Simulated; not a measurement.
# O2Sm2S, a composed functional: a self-consistent calculation at fixed positions

Program: an electronic-structure code (development build), plane waves with its own PAW datasets. The cell is a known structure type with other elements put in, at an estimated volume. It was generated, and needn't be a real material.

## Input

Lengths are in Å, energies in eV and positions fractional. Keys for the starting density, mixing and convergence are left out.

```yaml
crystal:
  lattice:
    - [0.0, 3.862945, 0.0]
    - [3.862945, 0.0, 0.0]
    - [1.931472, 1.931472, -6.113294]
  atoms:
    - { symbol: O, position: [0.25, 0.75, 0.5] }
    - { symbol: O, position: [0.75, 0.25, 0.5] }
    - { symbol: Sm, position: [0.33996, 0.33996, 0.32008] }
    - { symbol: Sm, position: [0.66004, 0.66004, 0.67992] }
    - { symbol: S, position: [0.0, 0.0, 0.0] }
kpoints:
  mp_grid: { grid: [5, 5, 3], shift: [0.5, 0.5, 0.5] }
magnetization:
  spin_polarized: false
scf:
  occupations: { method: fermi_dirac, width: 0.0201 }
  lower_state_search: standard
hamiltonian:
  pseudopotentials: { kind: paw }
  xc: { exchange: r2scan, correlation: pbe }
basis:
  ecutwfc: 500
```

## Result

- Free energy: -18557.5497 eV per cell, -3711.5099 eV per atom (its zero depends on the PAW datasets)
- Energy extrapolated to zero smearing: -18557.5418 eV per cell
- Valence electrons: 50
- k-points at the start of the run: 38 (the crystal's symmetry wasn't imposed)
- Spin: not polarised

Electrons near each atom are the smooth valence density's integral over a sphere (radii in Å: O 0.95, Sm 1.40, S 1.32). The spheres may overlap, only waves up to 11 Å⁻¹ are summed, and the values aren't ionic charges.

| Atom | Electrons |
|---|---|
| O 1 | 5.83 |
| O 2 | 5.83 |
| Sm 3 | 13.81 |
| Sm 4 | 13.81 |
| S 5 | 5.25 |

Long-wave Fourier components of the smooth valence density, as the integral over the cell of the density times exp(-iG·r), in electrons:

| h k l | d, Å | Re | Im |
|---|---|---|---|
| 0 0 1 | 6.113 | -17.6 | 0.00 |
| 0 1 0 | 3.683 | -7.31 | 0.00 |
| 1 0 0 | 3.683 | -7.31 | 0.00 |
| 0 1 1 | 3.683 | -7.31 | 0.00 |
| 1 0 1 | 3.683 | -7.31 | 0.00 |
| 0 0 2 | 3.057 | 0.82 | 0.00 |
| 0 1 -1 | 2.804 | 18.4 | 0.01 |
| 1 0 -1 | 2.804 | 18.4 | -0.01 |
| 0 1 2 | 2.804 | 18.4 | -0.01 |
| 1 0 2 | 2.804 | 18.4 | 0.01 |
| 1 -1 0 | 2.732 | 9.29 | 0.00 |
| 1 1 1 | 2.732 | 9.24 | 0.00 |
| 1 1 0 | 2.494 | 3.63 | 0.00 |
| 1 -1 1 | 2.494 | 3.61 | 0.00 |

This state isn't known to be the ground state. Spin polarisation was switched off, and a magnetic state may lie much lower.
